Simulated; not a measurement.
# As3CuLu2, r2SCAN: a self-consistent calculation at fixed positions

Program: an electronic-structure code (development build), plane waves with its own PAW datasets. The cell is a known structure type with other elements put in, at an estimated volume. It was generated, and needn't be a real material.

## Input

Lengths are in Å, energies in eV and positions fractional. Keys for the starting density, mixing and convergence are left out.

```yaml
crystal:
  lattice:
    - [3.821267, 0.0, 0.0]
    - [0.0, 3.821267, 0.0]
    - [0.0, 0.0, 8.374808]
  atoms:
    - { symbol: As, position: [0.5, 0.5, 0.0] }
    - { symbol: Cu, position: [0.0, 0.0, 0.0] }
    - { symbol: Lu, position: [0.0, 0.5, 0.734] }
    - { symbol: Lu, position: [0.5, 0.0, 0.266] }
    - { symbol: As, position: [0.0, 0.5, 0.382] }
    - { symbol: As, position: [0.5, 0.0, 0.618] }
kpoints:
  mp_grid: { grid: [5, 5, 2], shift: [0.5, 0.5, 0.5] }
magnetization:
  spin_polarized: false
scf:
  occupations: { method: fermi_dirac }
  lower_state_search: "off"
hamiltonian:
  pseudopotentials: { kind: paw }
  xc: r2scan
basis:
  ecutwfc: 500
```

## Result

- Free energy: -50716.6229 eV per cell, -8452.7705 eV per atom (its zero depends on the PAW datasets)
- Energy extrapolated to zero smearing: -50716.5590 eV per cell
- Valence electrons: 114
- k-points at the start of the run: 6
- Spin: not polarised

Electrons near each atom are the smooth valence density's integral over a sphere (radii in Å: As 1.40, Cu 1.40, Lu 1.40). The spheres may overlap, only waves up to 11 Å⁻¹ are summed, and the values aren't ionic charges.

| Atom | Electrons |
|---|---|
| As 1 | 14.14 |
| Cu 2 | 18.42 |
| Lu 3 | 22.89 |
| Lu 4 | 22.89 |
| As 5 | 14.12 |
| As 6 | 14.12 |

Long-wave Fourier components of the smooth valence density, as its integral over the cell times exp(-iG·r), in electrons:

| h k l | d, Å | Re | Im |
|---|---|---|---|
| 0 0 1 | 8.375 | 6.78 | 0.00 |
| 0 0 2 | 4.187 | -8.88 | 0.00 |
| 0 1 0 | 3.821 | 4.34 | 0.00 |
| 1 0 0 | 3.821 | 4.34 | 0.00 |
| 0 1 1 | 3.477 | 4.41 | -22.0 |
| 0 1 -1 | 3.477 | 4.41 | 22.0 |
| 1 0 1 | 3.477 | 4.41 | 22.0 |
| 1 0 -1 | 3.477 | 4.41 | -22.0 |
| 0 1 2 | 2.823 | 4.52 | -12.6 |
| 0 1 -2 | 2.823 | 4.52 | 12.6 |
| 1 0 2 | 2.823 | 4.52 | 12.6 |
| 1 0 -2 | 2.823 | 4.52 | -12.6 |
| 0 0 3 | 2.792 | 45.2 | 0.00 |
| 1 1 0 | 2.702 | -27.6 | 0.00 |

This state isn't known to be the ground state.
